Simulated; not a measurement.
# Sr2NBr, r2SCAN: a self-consistent calculation at fixed positions

Program: an electronic-structure code (development build), plane waves with its own PAW datasets. The cell is disordered. It was generated, and needn't be a real material.

## Input

Lengths are in Å, energies in eV and positions fractional. Keys for the starting density, mixing and convergence are left out.

```yaml
crystal:
  lattice:
    - [4.220457, -0.056973, 0.924117]
    - [0.273365, 5.292537, -0.192247]
    - [0.025637, 1.187673, 4.960724]
  atoms:
    - { symbol: Sr, position: [0.144539, 0.227535, 0.588359] }
    - { symbol: Sr, position: [0.884357, 0.64602, 0.051046] }
    - { symbol: "N", position: [0.693315, 0.960115, 0.430462] }
    - { symbol: Br, position: [0.53219, 0.155961, 0.03452] }
kpoints:
  mp_grid: { grid: [4, 4, 4], shift: [0.0, 0.5, 0.0] }
magnetization:
  spin_polarized: false
scf:
  occupations: { method: fermi_dirac }
  lower_state_search: "off"
hamiltonian:
  pseudopotentials: { kind: paw }
  xc: r2scan
basis:
  ecutwfc: 500
```

## Result

- Free energy: -10288.2890 eV per cell, -2572.0723 eV per atom (its zero depends on the PAW datasets)
- Energy extrapolated to zero smearing: -10288.2701 eV per cell
- Valence electrons: 32
- k-points at the start of the run: 32
- Spin: not polarised

Electrons near each atom are the smooth valence density's integral over a sphere (radii in Å: Sr 1.40, N 1.02, Br 1.40). The spheres may overlap, only waves up to 11 Å⁻¹ are summed, and the values aren't ionic charges.

| Atom | Electrons |
|---|---|
| Sr 1 | 8.06 |
| Sr 2 | 8.01 |
| N 3 | 4.48 |
| Br 4 | 6.21 |

Long-wave Fourier components of the smooth valence density, as the integral over the cell of the density times exp(-iG·r), in electrons:

| h k l | d, Å | Re | Im |
|---|---|---|---|
| 0 1 0 | 5.198 | 4.13 | -4.58 |
| 0 0 1 | 4.891 | 1.23 | -1.42 |
| 1 0 0 | 4.224 | 2.65 | 4.26 |
| 0 1 1 | 3.971 | -1.27 | 4.47 |
| 1 0 1 | 3.588 | 3.78 | 6.29 |
| 1 -1 0 | 3.299 | 2.15 | -1.29 |
| 1 1 0 | 3.259 | -11.8 | 3.41 |
| 0 1 -1 | 3.258 | -8.82 | 5.00 |
| 1 1 1 | 3.155 | 2.99 | 4.84 |
| 1 0 -1 | 2.911 | -4.93 | 2.23 |
| 1 -1 1 | 2.785 | -5.67 | -8.11 |
| 1 -1 -1 | 2.687 | -2.51 | -12.0 |
| 0 2 0 | 2.599 | -3.14 | -5.26 |
| 0 2 1 | 2.507 | -1.07 | -7.74 |

This state isn't known to be the ground state.
